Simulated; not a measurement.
# Si4Nb4Rh4, a composed functional: a self-consistent calculation at fixed positions

Program: an electronic-structure code (development build), plane waves with its own PAW datasets. The cell is a known structure type with other elements put in, at an estimated volume. It was generated, and needn't be a real material.

## Input

Lengths are in Å, energies in eV and positions fractional. Keys for the starting density, mixing and convergence are left out.

```yaml
crystal:
  lattice:
    - [6.431099, 0.0, 0.0]
    - [0.0, 3.805688, 0.0]
    - [0.0, 0.0, 7.297879]
  atoms:
    - { symbol: Si, position: [0.7296, 0.25, 0.3745] }
    - { symbol: Si, position: [0.7704, 0.75, 0.8745] }
    - { symbol: Si, position: [0.2296, 0.25, 0.1255] }
    - { symbol: Si, position: [0.2704, 0.75, 0.6255] }
    - { symbol: Nb, position: [0.976, 0.25, 0.6723] }
    - { symbol: Nb, position: [0.524, 0.75, 0.1723] }
    - { symbol: Nb, position: [0.476, 0.25, 0.8277] }
    - { symbol: Nb, position: [0.024, 0.75, 0.3277] }
    - { symbol: Rh, position: [0.35432, 0.25, 0.43691] }
    - { symbol: Rh, position: [0.14568, 0.75, 0.93691] }
    - { symbol: Rh, position: [0.85432, 0.25, 0.06309] }
    - { symbol: Rh, position: [0.64568, 0.75, 0.56309] }
kpoints:
  mp_grid: { grid: [3, 5, 3], shift: [0.0, 0.0, 0.5] }
magnetization:
  spin_polarized: false
scf:
  occupations: { method: fermi_dirac }
  lower_state_search: "off"
hamiltonian:
  pseudopotentials: { kind: paw }
  xc: { exchange: { rpw86: 0.21, rpbe: 0.79 }, correlation: pbe }
basis:
  ecutwfc: 420
```

## Result

- Free energy: -46509.6852 eV per cell, -3875.8071 eV per atom (its zero depends on the PAW datasets)
- Energy extrapolated to zero smearing: -46509.6109 eV per cell
- Valence electrons: 136
- k-points at the start of the run: 12
- Spin: not polarised

Electrons near each atom are the smooth valence density's integral over a sphere (radii in Å: Si 1.40, Nb 1.40, Rh 1.40). The spheres may overlap, only waves up to 11 Å⁻¹ are summed, and the values aren't ionic charges.

| Atom | Electrons |
|---|---|
| Si 1 | 4.04 |
| Si 2 | 4.04 |
| Si 3 | 4.04 |
| Si 4 | 4.04 |
| Nb 5 | 11.29 |
| Nb 6 | 11.29 |
| Nb 7 | 11.29 |
| Nb 8 | 11.29 |
| Rh 9 | 16.64 |
| Rh 10 | 16.64 |
| Rh 11 | 16.64 |
| Rh 12 | 16.64 |

Long-wave Fourier components of the smooth valence density, as its integral over the cell times exp(-iG·r), in electrons:

| h k l | d, Å | Re | Im |
|---|---|---|---|
| 1 0 1 | 4.825 | 14.2 | 0.00 |
| 1 0 -1 | 4.825 | 14.2 | 0.00 |
| 0 0 2 | 3.649 | 16.4 | 0.00 |
| 0 1 1 | 3.374 | 4.63 | 0.00 |
| 0 1 -1 | 3.374 | -4.63 | 0.00 |
| 2 0 0 | 3.216 | 11.0 | 0.00 |
| 1 0 2 | 3.174 | 23.9 | 0.00 |
| 1 0 -2 | 3.174 | -23.9 | 0.00 |
| 1 1 1 | 2.988 | 26.3 | 0.00 |
| 1 1 -1 | 2.988 | 26.3 | 0.00 |
| 1 -1 1 | 2.988 | -26.3 | 0.00 |
| 1 -1 -1 | 2.988 | -26.3 | 0.00 |
| 2 0 1 | 2.943 | 8.08 | 0.00 |
| 2 0 -1 | 2.943 | -8.08 | 0.00 |

This state isn't known to be the ground state.
